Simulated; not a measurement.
# Ti8O15, PBE +U: a self-consistent calculation at fixed positions

Program: an electronic-structure code (development build), plane waves with its own PAW datasets. The cell is a crystal's, with a point defect. It was generated, and needn't be a real material.

## Input

Lengths are in Å, energies in eV and positions fractional. Keys for the starting density, mixing and convergence are left out.

```yaml
crystal:
  lattice:
    - [4.59590442, 4.59590442, 0.0]
    - [-4.59590442, 4.59590442, 0.0]
    - [0.0, 0.0, 5.9287167]
  atoms:
    - { symbol: Ti, position: [0.0, 0.010559584, 0.013468857] }
    - { symbol: Ti, position: [0.0, 0.010559584, 0.486531143] }
    - { symbol: Ti, position: [0.5, 0.5, 0.0] }
    - { symbol: Ti, position: [0.5, 0.5, 0.5] }
    - { symbol: Ti, position: [0.5, 0.0, 0.25] }
    - { symbol: Ti, position: [0.5, 0.0, 0.75] }
    - { symbol: Ti, position: [0.0, 0.5, 0.25] }
    - { symbol: Ti, position: [0.0, 0.483799782, 0.75] }
    - { symbol: O, position: [0.304, 0.0, 0.0] }
    - { symbol: O, position: [0.304, 0.0, 0.5] }
    - { symbol: O, position: [0.804, 0.5, 0.0] }
    - { symbol: O, position: [0.804, 0.5, 0.5] }
    - { symbol: O, position: [0.696, 0.0, 0.0] }
    - { symbol: O, position: [0.696, 0.0, 0.5] }
    - { symbol: O, position: [0.196, 0.5, 0.0] }
    - { symbol: O, position: [0.196, 0.5, 0.5] }
    - { symbol: O, position: [0.5, 0.696, 0.25] }
    - { symbol: O, position: [0.5, 0.696, 0.75] }
    - { symbol: O, position: [0.0, 0.196, 0.25] }
    - { symbol: O, position: [0.0, 0.196, 0.75] }
    - { symbol: O, position: [0.5, 0.304, 0.25] }
    - { symbol: O, position: [0.5, 0.304, 0.75] }
    - { symbol: O, position: [0.0, 0.804, 0.25] }
kpoints:
  mp_grid: { grid: [3, 3, 3], shift: [0.0, 0.0, 0.0] }
magnetization:
  spin_polarized: true
  initial_magnetization: 1.0
scf:
  occupations: { method: fermi_dirac, width: 0.0568 }
hamiltonian:
  pseudopotentials: { kind: paw }
  xc: pbe
  hubbard:
    projectors: all-electron-ortho-atomic
    sites: [{ species: Ti, l: d, u_eff: 4.44 }]
basis:
  ecutwfc: 420
total_charge: 1
```

## Result

- Free energy: -28520.6936 eV per cell, -1240.0302 eV per atom (its zero depends on the PAW datasets)
- Energy extrapolated to zero smearing: -28520.6935 eV per cell
- Valence electrons: 185
- k-points at the start of the run: 8
- Spin: collinear
- Total spin moment of the cell: about 1.0 μB

Electrons near each atom are the smooth valence density's integral over a sphere (radii in Å: Ti 1.40, O 0.95). The spheres may overlap, only waves up to 11 Å⁻¹ are summed, and the values aren't ionic charges. The spin moments are the program's own, from other spheres that don't overlap.

| Atom | Electrons | Spin moment, μB |
|---|---|---|
| Ti 1 | 11.69 | 0.18 |
| Ti 2 | 11.69 | 0.18 |
| Ti 3 | 11.77 | 0.00 |
| Ti 4 | 11.77 | 0.00 |
| Ti 5 | 11.77 | 0.01 |
| Ti 6 | 11.77 | 0.00 |
| Ti 7 | 11.77 | 0.02 |
| Ti 8 | 11.69 | 0.07 |
| O 9 | 5.79 | 0.00 |
| O 10 | 5.79 | 0.00 |
| O 11 | 5.79 | 0.00 |
| O 12 | 5.79 | 0.00 |
| O 13 | 5.79 | 0.00 |
| O 14 | 5.79 | 0.00 |
| O 15 | 5.79 | 0.00 |
| O 16 | 5.79 | 0.00 |
| O 17 | 5.79 | 0.00 |
| O 18 | 5.79 | 0.00 |
| O 19 | 5.86 | 0.00 |
| O 20 | 5.81 | -0.02 |
| O 21 | 5.79 | 0.00 |
| O 22 | 5.79 | 0.00 |
| O 23 | 5.79 | -0.02 |

Long-wave Fourier components of the smooth valence density, as its integral over the cell times exp(-iG·r), in electrons:

| h k l | d, Å | Re | Im |
|---|---|---|---|
| 0 1 0 | 6.500 | -1.90 | -7.81 |
| 1 0 0 | 6.500 | -5.86 | 0.00 |
| 0 0 1 | 5.929 | 0.00 | -7.37 |
| 1 1 0 | 4.596 | -1.77 | -7.25 |
| 1 -1 0 | 4.596 | -1.77 | 7.25 |
| 0 1 1 | 4.380 | 5.94 | -3.25 |
| 0 1 -1 | 4.380 | -5.94 | 3.25 |
| 1 0 1 | 4.380 | 0.00 | -6.86 |
| 1 0 -1 | 4.380 | 0.00 | 6.86 |
| 1 1 1 | 3.632 | 5.52 | -3.00 |
| 1 1 -1 | 3.632 | -5.52 | 3.00 |
| 1 -1 1 | 3.632 | -5.52 | -3.00 |
| 1 -1 -1 | 3.632 | 5.52 | 3.00 |
| 0 2 0 | 3.250 | 71.6 | -3.44 |

This state isn't known to be the ground state.
